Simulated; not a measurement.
# Rb3VF6, r2SCAN: a self-consistent calculation at fixed positions

Program: an electronic-structure code (development build), plane waves with its own PAW datasets. The cell is a known structure type with other elements put in, at an estimated volume. It was generated, and needn't be a real material.

## Input

Lengths are in Å, energies in eV and positions fractional. Keys for the starting density, mixing and convergence are left out.

```yaml
crystal:
  lattice:
    - [0.0, 4.65396687, 4.65396687]
    - [4.65396687, 0.0, 4.65396687]
    - [4.65396687, 4.65396687, 0.0]
  atoms:
    - { symbol: Rb, position: [0.25, 0.25, 0.25] }
    - { symbol: Rb, position: [0.75, 0.75, 0.75] }
    - { symbol: Rb, position: [0.0, 0.0, 0.0] }
    - { symbol: V, position: [0.5, 0.5, 0.5], spin: 2.0 }
    - { symbol: F, position: [0.3076, 0.6924, 0.3076] }
    - { symbol: F, position: [0.3076, 0.6924, 0.6924] }
    - { symbol: F, position: [0.6924, 0.3076, 0.6924] }
    - { symbol: F, position: [0.6924, 0.3076, 0.3076] }
    - { symbol: F, position: [0.3076, 0.3076, 0.6924] }
    - { symbol: F, position: [0.6924, 0.6924, 0.3076] }
kpoints:
  mp_grid: { grid: [4, 4, 4], shift: [0.0, 0.0, 0.0] }
magnetization:
  spin_polarized: true
  magnetic_field: 7.02
scf:
  occupations: { method: methfessel_paxton, width: 0.1488 }
hamiltonian:
  pseudopotentials: { kind: paw }
  xc: r2scan
basis:
  ecutwfc: 500
```

## Result

- Free energy: -17621.7818 eV per cell, -1762.1782 eV per atom (its zero depends on the PAW datasets)
- Energy extrapolated to zero smearing: -17621.7842 eV per cell
- Valence electrons: 82
- k-points at the start of the run: 36 (the crystal's symmetry wasn't imposed)
- Spin: collinear
- Total spin moment of the cell: about 2.0 μB

Electrons near each atom are the smooth valence density's integral over a sphere (radii in Å: Rb 1.40, V 1.40, F 0.96). The spheres may overlap, only waves up to 11 Å⁻¹ are summed, and the values aren't ionic charges. The spin moments are the program's own, from other spheres that don't overlap.

| Atom | Electrons | Spin moment, μB |
|---|---|---|
| Rb 1 | 7.42 | 0.00 |
| Rb 2 | 7.42 | 0.00 |
| Rb 3 | 7.46 | 0.00 |
| V 4 | 14.94 | 1.39 |
| F 5 | 6.80 | 0.01 |
| F 6 | 6.80 | 0.01 |
| F 7 | 6.80 | 0.01 |
| F 8 | 6.80 | 0.01 |
| F 9 | 6.80 | 0.01 |
| F 10 | 6.80 | 0.01 |

Long-wave Fourier components of the smooth valence density, as its integral over the cell times exp(-iG·r), in electrons:

| h k l | d, Å | Re | Im |
|---|---|---|---|
| 0 0 1 | 5.374 | -18.3 | 0.00 |
| 0 1 0 | 5.374 | -18.2 | 0.00 |
| 1 0 0 | 5.374 | -18.2 | 0.00 |
| 1 1 1 | 5.374 | -18.2 | 0.00 |
| 0 1 1 | 4.654 | 20.4 | 0.00 |
| 1 0 1 | 4.654 | 20.4 | 0.00 |
| 1 1 0 | 4.654 | 20.4 | 0.00 |
| 0 1 -1 | 3.291 | 16.9 | 0.00 |
| 1 0 -1 | 3.291 | 16.9 | 0.00 |
| 1 1 2 | 3.291 | 16.9 | 0.00 |
| 1 2 1 | 3.291 | 16.8 | 0.00 |
| 1 -1 0 | 3.291 | 16.8 | 0.00 |
| 2 1 1 | 3.291 | 16.8 | 0.00 |
| 0 1 2 | 2.806 | -2.17 | 0.00 |

This state isn't known to be the ground state.
